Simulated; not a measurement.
# Rh2Pt4, a composed functional: a self-consistent calculation at fixed positions

Program: an electronic-structure code (development build), plane waves with its own PAW datasets. The cell is a known structure type with other elements put in, at an estimated volume. It was generated, and needn't be a real material.

## Input

Lengths are in Å, energies in eV and positions fractional. Keys for the starting density, mixing and convergence are left out.

```yaml
crystal:
  lattice:
    - [0.0, 3.85071262, 3.85071262]
    - [3.85071262, 0.0, 3.85071262]
    - [3.85071262, 3.85071262, 0.0]
  atoms:
    - { symbol: Rh, position: [0.0, 0.0, 0.0] }
    - { symbol: Rh, position: [0.25, 0.25, 0.25] }
    - { symbol: Pt, position: [0.625, 0.625, 0.625] }
    - { symbol: Pt, position: [0.125, 0.625, 0.625] }
    - { symbol: Pt, position: [0.625, 0.625, 0.125] }
    - { symbol: Pt, position: [0.625, 0.125, 0.625] }
kpoints:
  mp_grid: { grid: [4, 4, 4], shift: [0.0, 0.0, 0.0] }
magnetization:
  spin_polarized: false
scf:
  occupations: { method: methfessel_paxton, width: 0.0134 }
  lower_state_search: "off"
hamiltonian:
  pseudopotentials: { kind: paw }
  xc: { exchange: r2scan, correlation: pbe }
basis:
  ecutwfc: 500
```

## Result

- Free energy: -62964.5588 eV per cell, -10494.0931 eV per atom (its zero depends on the PAW datasets)
- Energy extrapolated to zero smearing: -62964.5584 eV per cell
- Valence electrons: 106
- k-points at the start of the run: 8
- Spin: not polarised

Electrons near each atom are the smooth valence density's integral over a sphere (radii in Å: Rh 1.40, Pt 1.40). The spheres may overlap, only waves up to 11 Å⁻¹ are summed, and the values aren't ionic charges.

| Atom | Electrons |
|---|---|
| Rh 1 | 15.67 |
| Rh 2 | 15.67 |
| Pt 3 | 16.88 |
| Pt 4 | 16.88 |
| Pt 5 | 16.88 |
| Pt 6 | 16.88 |

Long-wave Fourier components of the smooth valence density, as its integral over the cell times exp(-iG·r), in electrons:

| h k l | d, Å | Re | Im |
|---|---|---|---|
| 0 1 0 | 4.446 | -6.36 | 6.36 |
| 1 0 0 | 4.446 | -6.36 | 6.36 |
| 0 0 1 | 4.446 | -6.36 | 6.36 |
| 1 1 1 | 4.446 | -6.36 | -6.36 |
| 1 -1 0 | 2.723 | 19.5 | 0.00 |
| 0 1 -1 | 2.723 | 19.5 | 0.00 |
| 1 0 -1 | 2.723 | 19.5 | 0.00 |
| 1 2 1 | 2.723 | 19.5 | 0.00 |
| 2 1 1 | 2.723 | 19.5 | 0.00 |
| 1 1 2 | 2.723 | 19.5 | 0.00 |
| 0 2 1 | 2.322 | 19.7 | 19.7 |
| 1 -1 1 | 2.322 | 19.7 | -19.7 |
| 1 -1 -1 | 2.322 | 19.7 | 19.7 |
| 2 0 1 | 2.322 | 19.7 | 19.7 |

This state isn't known to be the ground state.
